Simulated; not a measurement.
# O8H2CuLi2, PBE: a self-consistent calculation at fixed positions

Program: an electronic-structure code (development build), plane waves with its own PAW datasets. The cell is a known structure type with other elements put in, then strained and with its atoms displaced. It was generated, and needn't be a real material.

## Input

Lengths are in Å, energies in eV and positions fractional. Keys for the starting density, mixing and convergence are left out.

```yaml
crystal:
  lattice:
    - [4.745713, 0.04104, -0.028754]
    - [2.174377, 4.689582, 0.007029]
    - [0.377413, 1.833686, 5.149448]
  atoms:
    - { symbol: O, position: [0.294666, 0.206967, 0.117504] }
    - { symbol: O, position: [0.743291, 0.679659, 0.928566] }
    - { symbol: H, position: [0.252286, 0.983615, 0.330281] }
    - { symbol: H, position: [0.699266, 0.045249, 0.662333] }
    - { symbol: Cu, position: [0.551028, 0.489337, 0.999444], spin: 1.0 }
    - { symbol: O, position: [0.868453, 0.190467, 0.365437] }
    - { symbol: O, position: [0.123949, 0.812337, 0.663994] }
    - { symbol: Li, position: [0.951015, 0.630506, 0.205608] }
    - { symbol: Li, position: [0.056355, 0.430177, 0.795022] }
    - { symbol: O, position: [0.25646, 0.773011, 0.192742] }
    - { symbol: O, position: [0.766856, 0.240577, 0.809184] }
    - { symbol: O, position: [0.693436, 0.765433, 0.484955] }
    - { symbol: O, position: [0.336484, 0.228875, 0.565713] }
kpoints:
  mp_grid: { grid: [4, 4, 4], shift: [0.0, 0.5, 0.5] }
magnetization:
  spin_polarized: true
scf:
  occupations: { method: fermi_dirac, width: 0.0811 }
hamiltonian:
  pseudopotentials: { kind: paw }
  xc: pbe
basis:
  ecutwfc: 420
```

## Result

- Free energy: -11580.2653 eV per cell, -890.7896 eV per atom (its zero depends on the PAW datasets)
- Energy extrapolated to zero smearing: -11580.1977 eV per cell
- Valence electrons: 75
- k-points at the start of the run: 32
- Spin: collinear
- Total spin moment of the cell: about 8.5 μB

Electrons near each atom are the smooth valence density's integral over a sphere (radii in Å: O 0.95, H 0.66, Cu 1.40, Li 1.40). The spheres may overlap, only waves up to 11 Å⁻¹ are summed, and the values aren't ionic charges. The spin moments are the program's own, from other spheres that don't overlap.

| Atom | Electrons | Spin moment, μB |
|---|---|---|
| O 1 | 5.41 | 0.58 |
| O 2 | 5.78 | 0.39 |
| H 3 | 0.48 | -0.03 |
| H 4 | 0.40 | -0.05 |
| Cu 5 | 19.97 | 0.13 |
| O 6 | 5.25 | 1.02 |
| O 7 | 5.24 | 1.06 |
| Li 8 | 3.94 | 0.01 |
| Li 9 | 4.38 | 0.01 |
| O 10 | 5.38 | 0.66 |
| O 11 | 5.40 | 0.62 |
| O 12 | 5.20 | 1.41 |
| O 13 | 5.23 | 1.06 |

Long-wave Fourier components of the smooth valence density, as its integral over the cell times exp(-iG·r), in electrons:

| h k l | d, Å | Re | Im |
|---|---|---|---|
| 0 0 1 | 5.144 | 13.7 | 1.00 |
| 0 1 0 | 4.394 | -13.3 | -0.89 |
| 1 0 0 | 4.271 | -10.0 | 5.74 |
| 0 1 1 | 4.096 | -19.6 | -2.40 |
| 1 1 0 | 4.063 | 11.7 | -5.79 |
| 1 1 1 | 3.613 | 9.99 | -6.16 |
| 1 0 -1 | 3.442 | -7.99 | 3.56 |
| 1 0 1 | 3.149 | -19.5 | 5.20 |
| 0 1 -1 | 2.892 | -20.0 | 1.91 |
| 1 1 -1 | 2.885 | 14.6 | -6.03 |
| 0 1 2 | 2.644 | -10.5 | -2.66 |
| 0 0 2 | 2.572 | 11.1 | -2.24 |
| 1 -1 -1 | 2.563 | 8.81 | -7.47 |
| 1 -1 0 | 2.559 | 12.5 | -9.58 |

This state isn't known to be the ground state.
